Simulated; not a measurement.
# Bi2N4Th4, a composed functional: a self-consistent calculation at fixed positions

Program: an electronic-structure code (development build), plane waves with its own PAW datasets. The cell is strained, with displaced atoms. It was generated, and needn't be a real material.

## Input

Lengths are in Å, energies in eV and positions fractional. Keys for the starting density, mixing and convergence are left out.

```yaml
crystal:
  lattice:
    - [0.114915, 8.006124, -0.115804]
    - [4.109662, 0.057457, 0.00209]
    - [2.080067, 2.127024, -7.085708]
  atoms:
    - { symbol: Bi, position: [0.005721, 0.023083, 0.970725] }
    - { symbol: Bi, position: [0.499964, 0.001091, 0.993237] }
    - { symbol: "N", position: [0.11896, 0.753345, 0.485057] }
    - { symbol: "N", position: [0.621406, 0.751521, 0.505433] }
    - { symbol: "N", position: [0.378542, 0.263853, 0.501339] }
    - { symbol: "N", position: [0.883067, 0.246507, 0.495903] }
    - { symbol: Th, position: [0.18698, 0.367538, 0.293247] }
    - { symbol: Th, position: [0.686332, 0.366114, 0.30598] }
    - { symbol: Th, position: [0.328223, 0.661134, 0.659657] }
    - { symbol: Th, position: [0.821, 0.625361, 0.707339] }
kpoints:
  mp_grid: { grid: [3, 5, 3], shift: [0.0, 0.0, 0.0] }
magnetization:
  spin_polarized: false
scf:
  occupations: { method: gaussian, width: 0.1681 }
  lower_state_search: "off"
hamiltonian:
  pseudopotentials: { kind: paw }
  xc: { exchange: { slater: 0.58, pbe: 0.42 }, correlation: pbe }
basis:
  ecutwfc: 420
```

## Result

- Free energy: -77678.8520 eV per cell, -7767.8852 eV per atom (its zero depends on the PAW datasets)
- Energy extrapolated to zero smearing: -77678.8210 eV per cell
- Valence electrons: 98
- k-points at the start of the run: 23
- Spin: not polarised

Electrons near each atom are the smooth valence density's integral over a sphere (radii in Å: Bi 1.40, N 1.02, Th 1.40). The spheres may overlap, only waves up to 11 Å⁻¹ are summed, and the values aren't ionic charges.

| Atom | Electrons |
|---|---|
| Bi 1 | 12.91 |
| Bi 2 | 12.90 |
| N 3 | 4.78 |
| N 4 | 4.80 |
| N 5 | 4.86 |
| N 6 | 4.73 |
| Th 7 | 8.54 |
| Th 8 | 8.54 |
| Th 9 | 8.73 |
| Th 10 | 8.51 |

Long-wave Fourier components of the smooth valence density, as the integral over the cell of the density times exp(-iG·r), in electrons:

| h k l | d, Å | Re | Im |
|---|---|---|---|
| 1 0 0 | 7.642 | -0.30 | -0.37 |
| 0 0 1 | 7.056 | -6.56 | 1.73 |
| 1 0 1 | 6.182 | -0.35 | 2.38 |
| 1 0 -1 | 4.552 | 2.15 | -0.27 |
| 0 1 0 | 3.946 | 4.76 | -1.06 |
| 0 1 1 | 3.943 | 9.25 | 0.46 |
| 2 0 1 | 3.878 | 7.61 | 1.73 |
| 2 0 0 | 3.821 | 6.17 | 0.36 |
| 1 1 1 | 3.672 | -0.37 | -0.83 |
| 1 0 2 | 3.642 | -3.51 | 2.43 |
| 1 -1 0 | 3.591 | -0.48 | 0.93 |
| 0 0 2 | 3.528 | 18.8 | 3.40 |
| 1 1 0 | 3.428 | 0.43 | -2.55 |
| 1 -1 -1 | 3.357 | -0.10 | -1.26 |

This state isn't known to be the ground state.
